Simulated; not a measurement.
# Se2, r2SCAN: a self-consistent calculation at fixed positions

Program: an electronic-structure code (development build), plane waves with its own PAW datasets. The system is an isolated atom, molecule or cluster in a periodic box.

## Input

Lengths are in Å, energies in eV and positions fractional. Keys for the starting density, mixing and convergence are left out.

```yaml
crystal:
  lattice:
    - [11.511007, 0.0, 0.0]
    - [0.0, 12.118521, 0.0]
    - [0.0, 0.0, 10.326127]
  atoms:
    - { symbol: Se, position: [0.754448, 0.494938, 0.592332] }
    - { symbol: Se, position: [0.861743, 0.271815, 0.673045] }
kpoints:
  mp_grid: { grid: [1, 1, 1], shift: [0.0, 0.0, 0.0] }
magnetization:
  spin_polarized: false
scf:
  occupations: { method: fermi_dirac }
  lower_state_search: "off"
hamiltonian:
  pseudopotentials: { kind: paw }
  xc: r2scan
basis:
  ecutwfc: 500
```

## Result

- Free energy: -10951.6189 eV per cell, -5475.8094 eV per atom (its zero depends on the PAW datasets)
- Energy extrapolated to zero smearing: -10951.4781 eV per cell
- Valence electrons: 32
- k-points at the start of the run: 1
- Spin: not polarised

Electrons near each atom are the smooth valence density's integral over a sphere (radii in Å: Se 1.40). The spheres may overlap, only waves up to 11 Å⁻¹ are summed, and the values aren't ionic charges.

| Atom | Electrons |
|---|---|
| Se 1 | 14.45 |
| Se 2 | 14.45 |

Long-wave Fourier components of the smooth valence density, as its integral over the cell times exp(-iG·r), in electrons:

| h k l | d, Å | Re | Im |
|---|---|---|---|
| 0 1 0 | 12.118 | -17.7 | -15.9 |
| 1 0 0 | 11.511 | 10.4 | 27.3 |
| 0 0 1 | 10.326 | -20.0 | 22.0 |
| 1 1 0 | 8.346 | 10.1 | -26.2 |
| 1 -1 0 | 8.346 | -13.7 | -7.03 |
| 0 1 1 | 7.860 | 26.8 | -2.71 |
| 0 1 -1 | 7.860 | 0.08 | 17.4 |
| 1 0 1 | 7.687 | -23.0 | -8.99 |
| 1 0 -1 | 7.687 | 13.4 | -26.4 |
| 1 1 1 | 6.491 | 12.9 | 25.6 |
| 1 1 -1 | 6.491 | -22.0 | 8.52 |
| 1 -1 1 | 6.491 | 7.62 | -2.87 |
| 1 -1 -1 | 6.491 | 5.36 | 19.8 |
| 0 2 0 | 6.059 | 0.52 | 4.93 |

This state isn't known to be the ground state.
